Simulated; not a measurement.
# Mo2Se4, r2SCAN: a self-consistent calculation at fixed positions

Program: an electronic-structure code (development build), plane waves with its own PAW datasets. The cell is a known structure type with other elements put in, then strained and with its atoms displaced. It was generated, and needn't be a real material.

## Input

Lengths are in Å, energies in eV and positions fractional. Keys for the starting density, mixing and convergence are left out.

```yaml
crystal:
  lattice:
    - [3.31703, -0.001557, 0.00973]
    - [-1.659863, 2.872401, 0.005306]
    - [0.038422, 0.046377, 13.047576]
  atoms:
    - { symbol: Mo, position: [0.332774, 0.647593, 0.247873] }
    - { symbol: Mo, position: [0.671867, 0.351451, 0.75096] }
    - { symbol: Se, position: [0.332841, 0.681971, 0.621278] }
    - { symbol: Se, position: [0.635718, 0.305868, 0.119125] }
    - { symbol: Se, position: [0.355501, 0.664211, 0.873747] }
    - { symbol: Se, position: [0.662506, 0.305646, 0.377658] }
kpoints:
  mp_grid: { grid: [6, 6, 2], shift: [0.0, 0.0, 0.5] }
magnetization:
  spin_polarized: false
scf:
  occupations: { method: fermi_dirac, width: 0.0139 }
  lower_state_search: "off"
hamiltonian:
  pseudopotentials: { kind: paw }
  xc: r2scan
basis:
  ecutwfc: 500
```

## Result

- Free energy: -31852.0172 eV per cell, -5308.6695 eV per atom (its zero depends on the PAW datasets)
- Energy extrapolated to zero smearing: -31852.0172 eV per cell
- Valence electrons: 92
- k-points at the start of the run: 36
- Spin: not polarised

Electrons near each atom are the smooth valence density's integral over a sphere (radii in Å: Mo 1.40, Se 1.40). The spheres may overlap, only waves up to 11 Å⁻¹ are summed, and the values aren't ionic charges.

| Atom | Electrons |
|---|---|
| Mo 1 | 12.74 |
| Mo 2 | 12.81 |
| Se 3 | 15.16 |
| Se 4 | 15.18 |
| Se 5 | 15.26 |
| Se 6 | 15.16 |

Long-wave Fourier components of the smooth valence density, as the integral over the cell of the density times exp(-iG·r), in electrons:

| h k l | d, Å | Re | Im |
|---|---|---|---|
| 0 0 1 | 13.047 | 0.14 | 0.42 |
| 0 0 2 | 6.524 | -22.2 | -0.13 |
| 0 0 3 | 4.349 | -0.87 | -1.02 |
| 0 0 4 | 3.262 | -28.9 | -2.10 |
| 1 -1 0 | 2.873 | -27.8 | 1.01 |
| 0 1 0 | 2.872 | -25.9 | -1.20 |
| 1 0 0 | 2.871 | -31.4 | -0.42 |
| 1 0 1 | 2.809 | 9.17 | 0.57 |
| 0 1 1 | 2.809 | -15.7 | -2.53 |
| 1 -1 1 | 2.807 | -8.95 | 0.72 |
| 1 -1 -1 | 2.805 | 14.3 | -0.89 |
| 0 1 -1 | 2.800 | 14.1 | 1.18 |
| 1 0 -1 | 2.799 | -13.0 | -0.38 |
| 1 0 2 | 2.636 | 3.58 | 0.65 |

This state isn't known to be the ground state.
